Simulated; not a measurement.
# Te2I2Bi2, a composed functional: a self-consistent calculation at fixed positions

Program: an electronic-structure code (development build), plane waves with its own PAW datasets. The cell is a crystal's, with a point defect. It was generated, and needn't be a real material.

## Input

Lengths are in Å, energies in eV and positions fractional. Keys for the starting density, mixing and convergence are left out.

```yaml
crystal:
  lattice:
    - [6.54955, 3.716741, -0.00483]
    - [-2.250623, 3.83355, 0.071777]
    - [-0.06024, 0.095568, 7.012241]
  atoms:
    - { symbol: Te, position: [0.343223, 0.98572, 0.400548] }
    - { symbol: Te, position: [0.824039, 0.492994, 0.418833] }
    - { symbol: I, position: [0.15548, 0.483802, 0.724848] }
    - { symbol: Bi, position: [0.70259, 0.039182, 0.695798] }
    - { symbol: Bi, position: [0.012945, 0.011356, 0.019778] }
    - { symbol: I, position: [0.507592, 0.511158, 0.036062] }
kpoints:
  mp_grid: { grid: [3, 4, 3], shift: [0.0, 0.5, 0.5] }
magnetization:
  spin_polarized: false
scf:
  occupations: { method: fermi_dirac, width: 0.0393 }
  lower_state_search: "off"
hamiltonian:
  pseudopotentials: { kind: paw }
  xc: { exchange: r2scan, correlation: pbesol }
basis:
  ecutwfc: 500
```

## Result

- Free energy: -53934.1834 eV per cell, -8989.0306 eV per atom (its zero depends on the PAW datasets)
- Energy extrapolated to zero smearing: -53934.1756 eV per cell
- Valence electrons: 96
- k-points at the start of the run: 18
- Spin: not polarised

Electrons near each atom are the smooth valence density's integral over a sphere (radii in Å: Te 1.40, I 1.40, Bi 1.40). The spheres may overlap, only waves up to 11 Å⁻¹ are summed, and the values aren't ionic charges.

| Atom | Electrons |
|---|---|
| Te 1 | 13.91 |
| Te 2 | 13.97 |
| I 3 | 14.94 |
| Bi 4 | 12.62 |
| Bi 5 | 12.62 |
| I 6 | 15.00 |

Long-wave Fourier components of the smooth valence density, as its integral over the cell times exp(-iG·r), in electrons:

| h k l | d, Å | Re | Im |
|---|---|---|---|
| 1 0 0 | 7.530 | 0.85 | 0.32 |
| 0 0 1 | 7.010 | -3.03 | 6.81 |
| 1 0 -1 | 5.133 | -1.66 | -11.0 |
| 1 0 1 | 5.128 | -1.24 | 4.11 |
| 0 1 0 | 4.443 | -4.84 | -3.23 |
| 1 -1 0 | 3.852 | -1.35 | 0.56 |
| 0 1 1 | 3.809 | 1.21 | -1.72 |
| 1 1 0 | 3.802 | 3.46 | -4.05 |
| 2 0 0 | 3.765 | -1.94 | 0.02 |
| 0 1 -1 | 3.699 | -6.35 | 3.14 |
| 0 0 2 | 3.505 | 10.2 | 2.72 |
| 1 -1 -1 | 3.417 | 57.7 | 17.4 |
| 1 1 1 | 3.381 | 1.32 | 2.67 |
| 1 -1 1 | 3.336 | 5.67 | 3.68 |

This state isn't known to be the ground state.
